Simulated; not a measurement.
# Li4Zn2Sn2Se8, r2SCAN: a self-consistent calculation at fixed positions

Program: an electronic-structure code (development build), plane waves with its own PAW datasets. The cell is a slab in vacuum. It was generated, and needn't be a real material.

## Input

Lengths are in Å, energies in eV and positions fractional. Keys for the starting density, mixing and convergence are left out.

```yaml
crystal:
  lattice:
    - [8.627168, 0.0, 0.0]
    - [0.040096, 6.867724, 0.0]
    - [0.0, 0.0, 19.26603144]
  atoms:
    - { symbol: Li, position: [0.359378, 0.377208, 0.37193847] }
    - { symbol: Li, position: [0.86206, 0.854848, 0.62944095] }
    - { symbol: Li, position: [0.099849, 0.357051, 0.56137753] }
    - { symbol: Li, position: [0.602468, 0.875599, 0.43117823] }
    - { symbol: Zn, position: [0.611252, 0.363379, 0.56450854] }
    - { symbol: Zn, position: [0.117728, 0.851054, 0.42679927] }
    - { symbol: Sn, position: [0.357453, 0.848123, 0.62501945] }
    - { symbol: Sn, position: [0.860773, 0.366511, 0.37924545] }
    - { symbol: Se, position: [0.363092, 0.462076, 0.61717115] }
    - { symbol: Se, position: [0.857563, 0.989364, 0.37674953] }
    - { symbol: Se, position: [0.605383, 0.482371, 0.43866984] }
    - { symbol: Se, position: [0.116415, 0.974479, 0.56123253] }
    - { symbol: Se, position: [0.851413, 0.459628, 0.63244533] }
    - { symbol: Se, position: [0.357212, 0.996411, 0.36755467] }
    - { symbol: Se, position: [0.610812, 0.990976, 0.56646892] }
    - { symbol: Se, position: [0.099576, 0.494648, 0.4265083] }
kpoints:
  mp_grid: { grid: [2, 3, 1], shift: [0.5, 0.5, 0.0] }
magnetization:
  spin_polarized: false
scf:
  occupations: { method: fermi_dirac }
hamiltonian:
  pseudopotentials: { kind: paw }
  xc: r2scan
basis:
  ecutwfc: 500
```

## Result

- Free energy: -63382.9999 eV per cell, -3961.4375 eV per atom (its zero depends on the PAW datasets)
- Energy extrapolated to zero smearing: -63382.8185 eV per cell
- Valence electrons: 192
- k-points at the start of the run: 3
- Spin: not polarised

Electrons near each atom are the smooth valence density's integral over a sphere (radii in Å: Li 1.40, Zn 1.40, Sn 1.40, Se 1.40). The spheres may overlap, only waves up to 11 Å⁻¹ are summed, and the values aren't ionic charges.

| Atom | Electrons |
|---|---|
| Li 1 | 2.54 |
| Li 2 | 2.44 |
| Li 3 | 2.60 |
| Li 4 | 2.63 |
| Zn 5 | 11.16 |
| Zn 6 | 11.05 |
| Sn 7 | 12.10 |
| Sn 8 | 12.19 |
| Se 9 | 14.96 |
| Se 10 | 14.96 |
| Se 11 | 15.02 |
| Se 12 | 15.00 |
| Se 13 | 14.90 |
| Se 14 | 14.92 |
| Se 15 | 14.99 |
| Se 16 | 15.12 |

Long-wave Fourier components of the smooth valence density, as the integral over the cell of the density times exp(-iG·r), in electrons:

| h k l | d, Å | Re | Im |
|---|---|---|---|
| 0 0 1 | 19.266 | -153 | -1.49 |
| 0 0 2 | 9.633 | 59.6 | 1.86 |
| 1 0 0 | 8.627 | -0.96 | 0.22 |
| 1 0 1 | 7.874 | 4.45 | -15.3 |
| 1 0 -1 | 7.874 | -1.98 | 14.7 |
| 0 1 0 | 6.868 | -0.95 | -3.43 |
| 0 1 1 | 6.469 | -1.83 | -9.95 |
| 0 1 -1 | 6.469 | 4.28 | 14.9 |
| 1 0 2 | 6.427 | -6.36 | 24.8 |
| 1 0 -2 | 6.427 | 2.61 | -23.8 |
| 0 0 3 | 6.422 | 35.5 | -0.65 |
| 0 1 2 | 5.592 | 0.26 | 9.24 |
| 0 1 -2 | 5.592 | -3.30 | -9.85 |
| 1 1 0 | 5.388 | 21.3 | -13.9 |

This state isn't known to be the ground state.
